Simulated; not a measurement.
# Ba2Fe4S6, PBE: a self-consistent calculation at fixed positions

Program: an electronic-structure code (development build), plane waves with its own PAW datasets. The cell matches entry 1527523 of the Crystallography Open Database, at 1.037 times its volume per atom.

## Input

Lengths are in Å, energies in eV and positions fractional. Keys for the starting density, mixing and convergence are left out.

```yaml
crystal:
  lattice:
    - [4.445106, 5.677651, 0.0]
    - [4.445106, -5.677651, 0.0]
    - [0.0, 0.0, -5.35022]
  atoms:
    - { symbol: Ba, position: [0.6859, 0.3141, 0.75] }
    - { symbol: Ba, position: [0.3141, 0.6859, 0.25] }
    - { symbol: Fe, position: [0.8464, 0.8464, 0.0] }
    - { symbol: Fe, position: [0.1536, 0.1536, 0.5] }
    - { symbol: Fe, position: [0.1536, 0.1536, 0.0] }
    - { symbol: Fe, position: [0.8464, 0.8464, 0.5] }
    - { symbol: S, position: [0.5842, 0.8306, 0.75] }
    - { symbol: S, position: [0.4158, 0.1694, 0.25] }
    - { symbol: S, position: [0.8306, 0.5842, 0.25] }
    - { symbol: S, position: [0.1694, 0.4158, 0.75] }
    - { symbol: S, position: [0.1147, 0.8853, 0.75] }
    - { symbol: S, position: [0.8853, 0.1147, 0.25] }
kpoints:
  mp_grid: { grid: [3, 3, 4], shift: [0.5, 0.5, 0.0] }
magnetization:
  spin_polarized: false
scf:
  occupations: { method: fermi_dirac }
  lower_state_search: "off"
hamiltonian:
  pseudopotentials: { kind: paw }
  xc: pbe
basis:
  ecutwfc: 420
```

## Result

- Free energy: -35243.8098 eV per cell, -2936.9842 eV per atom (its zero depends on the PAW datasets)
- Energy extrapolated to zero smearing: -35243.6198 eV per cell
- Valence electrons: 120
- k-points at the start of the run: 12
- Spin: not polarised

Electrons near each atom are the smooth valence density's integral over a sphere (radii in Å: Ba 1.40, Fe 1.40, S 1.32). The spheres may overlap, only waves up to 11 Å⁻¹ are summed, and the values aren't ionic charges.

| Atom | Electrons |
|---|---|
| Ba 1 | 7.30 |
| Ba 2 | 7.30 |
| Fe 3 | 15.88 |
| Fe 4 | 15.88 |
| Fe 5 | 15.88 |
| Fe 6 | 15.88 |
| S 7 | 5.33 |
| S 8 | 5.33 |
| S 9 | 5.33 |
| S 10 | 5.33 |
| S 11 | 5.45 |
| S 12 | 5.45 |

Long-wave Fourier components of the smooth valence density, as its integral over the cell times exp(-iG·r), in electrons:

| h k l | d, Å | Re | Im |
|---|---|---|---|
| 0 1 0 | 7.000 | 31.6 | 0.00 |
| 1 0 0 | 7.000 | 31.6 | 0.00 |
| 1 -1 0 | 5.678 | 49.5 | 0.00 |
| 1 1 0 | 4.445 | -13.8 | 0.00 |
| 0 1 1 | 4.251 | 1.85 | 0.00 |
| 0 1 -1 | 4.251 | -1.85 | 0.00 |
| 1 0 1 | 4.251 | -1.85 | 0.00 |
| 1 0 -1 | 4.251 | 1.85 | 0.00 |
| 1 -1 1 | 3.894 | -0.51 | 0.00 |
| 1 -1 -1 | 3.894 | 0.51 | 0.00 |
| 0 2 0 | 3.500 | -22.7 | 0.00 |
| 2 0 0 | 3.500 | -22.7 | 0.00 |
| 1 -2 0 | 3.483 | 34.9 | 0.00 |
| 2 -1 0 | 3.483 | 34.9 | 0.00 |

This state isn't known to be the ground state.
